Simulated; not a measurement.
# CrS2Li, a composed functional: a self-consistent calculation at fixed positions

Program: an electronic-structure code (development build), plane waves with its own PAW datasets. The cell is strained, with displaced atoms. It was generated, and needn't be a real material.

## Input

Lengths are in Å, energies in eV and positions fractional. Keys for the starting density, mixing and convergence are left out.

```yaml
crystal:
  lattice:
    - [1.764883, 2.963803, -0.002824]
    - [-1.654805, 2.900249, -0.006012]
    - [0.005554, -0.008886, 6.299795]
  atoms:
    - { symbol: Cr, position: [0.023214, 0.97739, 0.996185], spin: 3.0 }
    - { symbol: S, position: [0.339313, 0.331739, 0.215963], spin: 0.0 }
    - { symbol: S, position: [0.66526, 0.672351, 0.782036], spin: 0.0 }
    - { symbol: Li, position: [0.000824, 0.975162, 0.494623], spin: 0.0 }
kpoints:
  mp_grid: { grid: [4, 4, 2], shift: [0, 0, 0] }
magnetization:
  spin_polarized: true
scf:
  occupations: { method: fermi_dirac }
hamiltonian:
  pseudopotentials: { kind: paw }
  xc: { preset: r2scan0, exx: 0.316 }
basis:
  ecutwfc: 500
```

## Result

The hybrid ran on the mesh above. Its free energy and density were then corrected to a 6×6×3 mesh, by adding the change that an r2SCAN run showed between the two meshes.

- Free energy: -5402.3396 eV per cell, -1350.5849 eV per atom (its zero depends on the PAW datasets)
- Valence electrons: 29
- k-points at the start of the run: 20
- Spin: collinear
- Total spin moment of the cell: about 3.0 μB

Electrons near each atom are the smooth valence density's integral over a sphere (radii in Å: Cr 1.40, S 1.32, Li 1.40). The spheres may overlap, only waves up to 11 Å⁻¹ are summed, and the values aren't ionic charges. The spin moments are the program's own, from other spheres that don't overlap.

| Atom | Electrons | Spin moment, μB |
|---|---|---|
| Cr 1 | 13.43 | 2.80 |
| S 2 | 5.54 | -0.06 |
| S 3 | 5.54 | -0.06 |
| Li 4 | 2.64 | 0.00 |

Long-wave Fourier components of the smooth valence density, as the integral over the cell of the density times exp(-iG·r), in electrons:

| h k l | d, Å | Re | Im |
|---|---|---|---|
| 0 0 1 | 6.300 | 12.0 | 0.22 |
| 0 0 2 | 3.150 | 6.11 | 0.52 |
| 1 0 0 | 3.002 | 8.25 | -1.32 |
| 1 1 0 | 2.930 | 8.38 | 0.31 |
| 0 1 0 | 2.906 | 8.36 | 1.61 |
| 1 0 1 | 2.710 | 2.71 | -1.09 |
| 1 0 -1 | 2.710 | 10.0 | -1.47 |
| 1 1 -1 | 2.660 | 2.83 | -0.31 |
| 1 1 1 | 2.654 | 9.96 | -0.22 |
| 0 1 -1 | 2.642 | 9.88 | 0.73 |
| 0 1 1 | 2.635 | 2.75 | 1.13 |
| 1 0 2 | 2.173 | 8.94 | -0.62 |
| 1 0 -2 | 2.173 | 10.5 | -1.56 |
| 1 1 -2 | 2.149 | 8.82 | -0.25 |

This state isn't known to be the ground state. The atoms' spin moments are those before the correction to the finer mesh. A hybrid can settle in a wrong state on a partly filled d or f shell, so these values are doubtful.
